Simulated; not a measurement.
# La2SiMgO6, r2SCAN +U: a self-consistent calculation at fixed positions

Program: an electronic-structure code (development build), plane waves with its own PAW datasets. The cell is a known structure type with other elements put in, at an estimated volume. It was generated, and needn't be a real material.

## Input

Lengths are in Å, energies in eV and positions fractional. Keys for the starting density, mixing and convergence are left out.

```yaml
crystal:
  lattice:
    - [2.728248, 1.575153, 4.39803]
    - [-2.728248, 1.575153, 4.39803]
    - [0.0, -3.150306, 4.39803]
  atoms:
    - { symbol: La, position: [0.752, 0.752, 0.752] }
    - { symbol: Si, position: [0.503, 0.503, 0.503] }
    - { symbol: Mg, position: [0.0, 0.0, 0.0] }
    - { symbol: O, position: [0.69, 0.255, 0.789] }
    - { symbol: O, position: [0.789, 0.69, 0.255] }
    - { symbol: O, position: [0.255, 0.789, 0.69] }
    - { symbol: O, position: [0.208, 0.324, 0.735] }
    - { symbol: O, position: [0.735, 0.208, 0.324] }
    - { symbol: O, position: [0.324, 0.735, 0.208] }
    - { symbol: La, position: [0.248, 0.248, 0.248] }
kpoints:
  mp_grid: { grid: [4, 4, 4], shift: [0.5, 0.5, 0.5] }
magnetization:
  spin_polarized: false
scf:
  occupations: { method: gaussian, width: 0.2107 }
  lower_state_search: "off"
hamiltonian:
  pseudopotentials: { kind: paw }
  xc: r2scan
  hubbard:
    projectors: all-electron-ortho-atomic
    sites: [{ species: La, l: f, u_eff: 2.52 }]
basis:
  ecutwfc: 500
```

## Result

- Free energy: -18524.2979 eV per cell, -1852.4298 eV per atom (its zero depends on the PAW datasets)
- Energy extrapolated to zero smearing: -18524.2979 eV per cell
- Valence electrons: 72
- k-points at the start of the run: 12
- Spin: not polarised

Electrons near each atom are the smooth valence density's integral over a sphere (radii in Å: La 1.40, Si 1.40, Mg 1.40, O 0.95). The spheres may overlap, only waves up to 11 Å⁻¹ are summed, and the values aren't ionic charges.

| Atom | Electrons |
|---|---|
| La 1 | 8.18 |
| Si 2 | 5.55 |
| Mg 3 | 9.96 |
| O 4 | 5.83 |
| O 5 | 5.83 |
| O 6 | 5.83 |
| O 7 | 5.82 |
| O 8 | 5.82 |
| O 9 | 5.82 |
| La 10 | 8.14 |

Eigenvalues of the Hubbard occupation matrices (for one spin):

- La 1 4f: 0.01 0.01 0.01 0.01 0.02 0.02 0.02
- La 10 4f: 0.01 0.01 0.01 0.01 0.02 0.02 0.02

Long-wave Fourier components of the smooth valence density, as its integral over the cell times exp(-iG·r), in electrons:

| h k l | d, Å | Re | Im |
|---|---|---|---|
| 0 1 0 | 4.449 | 4.04 | 0.24 |
| 1 0 0 | 4.449 | 4.04 | 0.24 |
| 0 0 1 | 4.449 | 4.04 | 0.24 |
| 1 1 1 | 4.398 | 2.41 | 0.09 |
| 1 1 0 | 3.842 | 7.41 | 0.57 |
| 0 1 1 | 3.842 | 7.41 | 0.57 |
| 1 0 1 | 3.842 | 7.41 | 0.57 |
| 0 1 -1 | 2.728 | 4.85 | 0.74 |
| 1 0 -1 | 2.728 | 4.85 | -0.74 |
| 1 -1 0 | 2.728 | 4.85 | 0.74 |
| 1 2 1 | 2.705 | 6.74 | 0.49 |
| 2 1 1 | 2.705 | 6.74 | 0.49 |
| 1 1 2 | 2.705 | 6.74 | 0.49 |
| 1 1 -1 | 2.326 | 7.04 | -0.62 |

This state isn't known to be the ground state.
